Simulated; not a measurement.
# Cr2Fe2O6, PBE +U: a self-consistent calculation at fixed positions

Program: an electronic-structure code (development build), plane waves with its own PAW datasets. The cell is strained, with displaced atoms. It was generated, and needn't be a real material.

## Input

Lengths are in Å, energies in eV and positions fractional. Keys for the starting density, mixing and convergence are left out.

```yaml
crystal:
  lattice:
    - [2.602356, 4.476647, -0.008628]
    - [-2.594477, 4.472098, -0.000548]
    - [-2.60451, 1.484323, 4.755416]
  atoms:
    - { symbol: Cr, position: [0.379946, 0.299775, 0.045705], spin: 3.0 }
    - { symbol: Cr, position: [0.620103, 0.747563, 0.907649], spin: 3.0 }
    - { symbol: Fe, position: [0.144237, 0.728395, 0.449816], spin: -4.0 }
    - { symbol: Fe, position: [0.869005, 0.281386, 0.557289], spin: -4.0 }
    - { symbol: O, position: [0.585072, 0.179705, 0.727386], spin: 0.0 }
    - { symbol: O, position: [0.2922, 0.749388, 0.766354], spin: 0.0 }
    - { symbol: O, position: [0.952911, 0.514364, 0.742142], spin: 0.0 }
    - { symbol: O, position: [0.414038, 0.840551, 0.217467], spin: 0.0 }
    - { symbol: O, position: [0.68032, 0.176321, 0.257703], spin: 0.0 }
    - { symbol: O, position: [0.070983, 0.511613, 0.233077], spin: 0.0 }
kpoints:
  mp_grid: { grid: [4, 5, 4], shift: [0.5, 0.0, 0.0] }
magnetization:
  spin_polarized: true
scf:
  occupations: { method: fermi_dirac, width: 0.0135 }
hamiltonian:
  pseudopotentials: { kind: paw }
  xc: pbe
  hubbard:
    projectors: all-electron-ortho-atomic
    sites:
      - { species: Cr, l: d, u_eff: 2.19 }
      - { species: Fe, l: d, u_eff: 1.0 }
basis:
  ecutwfc: 420
```

## Result

- Free energy: -19115.6110 eV per cell, -1911.5611 eV per atom (its zero depends on the PAW datasets)
- Energy extrapolated to zero smearing: -19115.6102 eV per cell
- Valence electrons: 96
- k-points at the start of the run: 40
- Spin: collinear
- Total spin moment of the cell: about -4.0 μB

Electrons near each atom are the smooth valence density's integral over a sphere (radii in Å: Cr 1.40, Fe 1.40, O 0.95). The spheres may overlap, only waves up to 11 Å⁻¹ are summed, and the values aren't ionic charges. The spin moments are the program's own, from other spheres that don't overlap.

| Atom | Electrons | Spin moment, μB |
|---|---|---|
| Cr 1 | 14.76 | 1.51 |
| Cr 2 | 13.67 | 2.23 |
| Fe 3 | 15.50 | -3.60 |
| Fe 4 | 15.32 | -3.46 |
| O 5 | 5.70 | -0.18 |
| O 6 | 5.78 | -0.15 |
| O 7 | 5.65 | -0.24 |
| O 8 | 5.63 | -0.21 |
| O 9 | 5.81 | -0.14 |
| O 10 | 5.59 | -0.20 |

Long-wave Fourier components of the smooth valence density, as its integral over the cell times exp(-iG·r), in electrons:

| h k l | d, Å | Re | Im |
|---|---|---|---|
| 0 0 1 | 4.753 | -3.97 | 3.66 |
| 0 1 1 | 4.285 | -0.85 | -1.17 |
| 1 0 0 | 4.285 | -1.95 | -1.81 |
| 1 1 0 | 4.272 | 3.49 | 4.86 |
| 1 0 -1 | 3.810 | -17.4 | -1.68 |
| 0 1 0 | 3.797 | -10.5 | 1.74 |
| 1 1 1 | 3.786 | -13.1 | 0.88 |
| 0 1 2 | 2.794 | -28.3 | -1.55 |
| 1 1 -1 | 2.791 | -31.9 | 2.36 |
| 1 0 1 | 2.788 | -34.5 | -1.99 |
| 1 -1 -1 | 2.598 | 29.8 | 0.98 |
| 2 1 0 | 2.589 | 20.5 | -5.76 |
| 1 2 1 | 2.585 | 25.8 | -7.24 |
| 1 0 -2 | 2.412 | 3.20 | -0.43 |

This state isn't known to be the ground state.
